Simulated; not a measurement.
# Li4O6Sr2Ga2H2Si2, PBE: a self-consistent calculation at fixed positions

Program: an electronic-structure code (development build), plane waves with its own PAW datasets. The cell is a stack of two films. It was generated, and needn't be a real material.

## Input

Lengths are in Å, energies in eV and positions fractional. Keys for the starting density, mixing and convergence are left out.

```yaml
crystal:
  lattice:
    - [6.341689, 0.001755, 0.00731]
    - [-1.125345, -3.573214, -0.004701]
    - [0.013303, 0.010949, 11.551256]
  atoms:
    - { symbol: Li, position: [0.504317, 0.504163, 0.068811] }
    - { symbol: Li, position: [0.747547, 0.13132, 0.246279] }
    - { symbol: Li, position: [0.032754, 0.777331, 0.095094] }
    - { symbol: Li, position: [0.289393, 0.411186, 0.279893] }
    - { symbol: O, position: [0.83412, 0.320325, 0.136046] }
    - { symbol: O, position: [0.064167, 0.939664, 0.309145] }
    - { symbol: O, position: [0.76739, 0.888117, 0.085422] }
    - { symbol: O, position: [0.010133, 0.530703, 0.257317] }
    - { symbol: O, position: [0.715319, 0.243535, 0.043507] }
    - { symbol: O, position: [0.958532, 0.876958, 0.213163] }
    - { symbol: Sr, position: [0.461536, 0.122656, 0.385216] }
    - { symbol: Sr, position: [0.11246, 0.444959, 0.69588] }
    - { symbol: Ga, position: [0.936494, 0.878781, 0.455224] }
    - { symbol: Ga, position: [0.586171, 0.170869, 0.767855] }
    - { symbol: H, position: [0.171336, 0.996188, 0.556609] }
    - { symbol: H, position: [0.829337, 0.310797, 0.867398] }
    - { symbol: Si, position: [0.656247, 0.727704, 0.630894] }
    - { symbol: Si, position: [0.294255, 0.02884, 0.936894] }
kpoints:
  mp_grid: { grid: [3, 5, 2], shift: [0.5, 0.5, 0.0] }
magnetization:
  spin_polarized: false
scf:
  occupations: { method: fermi_dirac }
  lower_state_search: "off"
hamiltonian:
  pseudopotentials: { kind: paw }
  xc: pbe
basis:
  ecutwfc: 420
```

## Result

- Free energy: -20154.8500 eV per cell, -1119.7139 eV per atom (its zero depends on the PAW datasets)
- Energy extrapolated to zero smearing: -20154.7009 eV per cell
- Valence electrons: 104
- k-points at the start of the run: 16
- Spin: not polarised

Electrons near each atom are the smooth valence density's integral over a sphere (radii in Å: Li 1.40, O 0.95, Sr 1.40, Ga 1.40, H 0.66, Si 1.40). The spheres may overlap, only waves up to 11 Å⁻¹ are summed, and the values aren't ionic charges.

| Atom | Electrons |
|---|---|
| Li 1 | 3.48 |
| Li 2 | 5.59 |
| Li 3 | 5.37 |
| Li 4 | 3.58 |
| O 5 | 6.16 |
| O 6 | 6.16 |
| O 7 | 5.67 |
| O 8 | 5.75 |
| O 9 | 5.96 |
| O 10 | 6.15 |
| Sr 11 | 8.18 |
| Sr 12 | 8.03 |
| Ga 13 | 12.25 |
| Ga 14 | 12.06 |
| H 15 | 0.64 |
| H 16 | 0.57 |
| Si 17 | 3.18 |
| Si 18 | 2.90 |

Long-wave Fourier components of the smooth valence density, as its integral over the cell times exp(-iG·r), in electrons:

| h k l | d, Å | Re | Im |
|---|---|---|---|
| 0 0 1 | 11.551 | -2.15 | -17.6 |
| 1 0 0 | 6.048 | 14.9 | 17.5 |
| 0 0 2 | 5.776 | -14.1 | -3.85 |
| 1 0 1 | 5.362 | -2.64 | -9.56 |
| 1 0 -1 | 5.355 | -11.5 | 30.9 |
| 1 0 2 | 4.180 | 9.79 | -1.45 |
| 1 0 -2 | 4.174 | -12.7 | 11.7 |
| 0 0 3 | 3.850 | 1.28 | -21.7 |
| 1 -1 0 | 3.584 | -5.20 | -12.3 |
| 0 1 0 | 3.573 | 15.0 | -7.38 |
| 1 -1 1 | 3.426 | -17.1 | -6.67 |
| 1 -1 -1 | 3.420 | -5.99 | 15.5 |
| 0 1 -1 | 3.415 | -17.1 | -2.22 |
| 0 1 1 | 3.412 | 3.79 | -14.4 |

This state isn't known to be the ground state.
